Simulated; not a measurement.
# Mg3Dy, r2SCAN: a self-consistent calculation at fixed positions

Program: an electronic-structure code (development build), plane waves with its own PAW datasets. The cell is strained, with displaced atoms. It was generated, and needn't be a real material.

## Input

Lengths are in Å, energies in eV and positions fractional. Keys for the starting density, mixing and convergence are left out.

```yaml
crystal:
  lattice:
    - [0.0332, 3.429926, 3.562821]
    - [3.611404, -0.052299, 3.648319]
    - [3.616505, 3.520525, -0.057399]
  atoms:
    - { symbol: Mg, position: [0.455856, 0.505814, 0.49293] }
    - { symbol: Mg, position: [0.273996, 0.321093, 0.238083] }
    - { symbol: Mg, position: [0.738074, 0.698592, 0.809244] }
    - { symbol: Dy, position: [0.967358, 0.04187, 0.043416], spin: 5.0 }
kpoints:
  mp_grid: { grid: [5, 4, 4], shift: [0.5, 0.5, 0.5] }
magnetization:
  spin_polarized: true
scf:
  occupations: { method: methfessel_paxton, width: 0.0164 }
hamiltonian:
  pseudopotentials: { kind: paw }
  xc: r2scan
basis:
  ecutwfc: 500
```

## Result

- Free energy: -16396.6663 eV per cell, -4099.1666 eV per atom (its zero depends on the PAW datasets)
- Energy extrapolated to zero smearing: -16396.6663 eV per cell
- Valence electrons: 50
- k-points at the start of the run: 40
- Spin: collinear
- Total spin moment of the cell: about 4.8 μB

Electrons near each atom are the smooth valence density's integral over a sphere (radii in Å: Mg 1.40, Dy 1.40). The spheres may overlap, only waves up to 11 Å⁻¹ are summed, and the values aren't ionic charges. The spin moments are the program's own, from other spheres that don't overlap.

| Atom | Electrons | Spin moment, μB |
|---|---|---|
| Mg 1 | 8.99 | -0.01 |
| Mg 2 | 9.07 | 0.00 |
| Mg 3 | 9.05 | 0.01 |
| Dy 4 | 17.89 | 4.65 |

Long-wave Fourier components of the smooth valence density, as its integral over the cell times exp(-iG·r), in electrons:

| h k l | d, Å | Re | Im |
|---|---|---|---|
| 0 0 1 | 4.189 | 10.1 | -5.03 |
| 0 1 0 | 4.180 | 0.49 | -3.31 |
| 1 1 1 | 4.099 | 10.8 | -8.29 |
| 1 0 0 | 4.048 | 5.13 | 0.93 |
| 1 1 0 | 3.632 | 8.18 | 2.37 |
| 0 1 1 | 3.597 | 4.96 | -3.97 |
| 1 0 1 | 3.499 | 6.21 | 4.29 |
| 0 1 -1 | 2.572 | 28.4 | 0.48 |
| 1 2 1 | 2.566 | 25.4 | -7.74 |
| 1 0 -1 | 2.546 | 28.4 | 7.94 |
| 1 1 2 | 2.522 | 27.2 | -9.18 |
| 1 -1 0 | 2.494 | 28.2 | 7.17 |
| 2 1 1 | 2.471 | 27.6 | -1.27 |
| 1 2 0 | 2.208 | 12.6 | -5.82 |

This state isn't known to be the ground state. An open f shell has many self-consistent states, and a run often ends in a higher one.
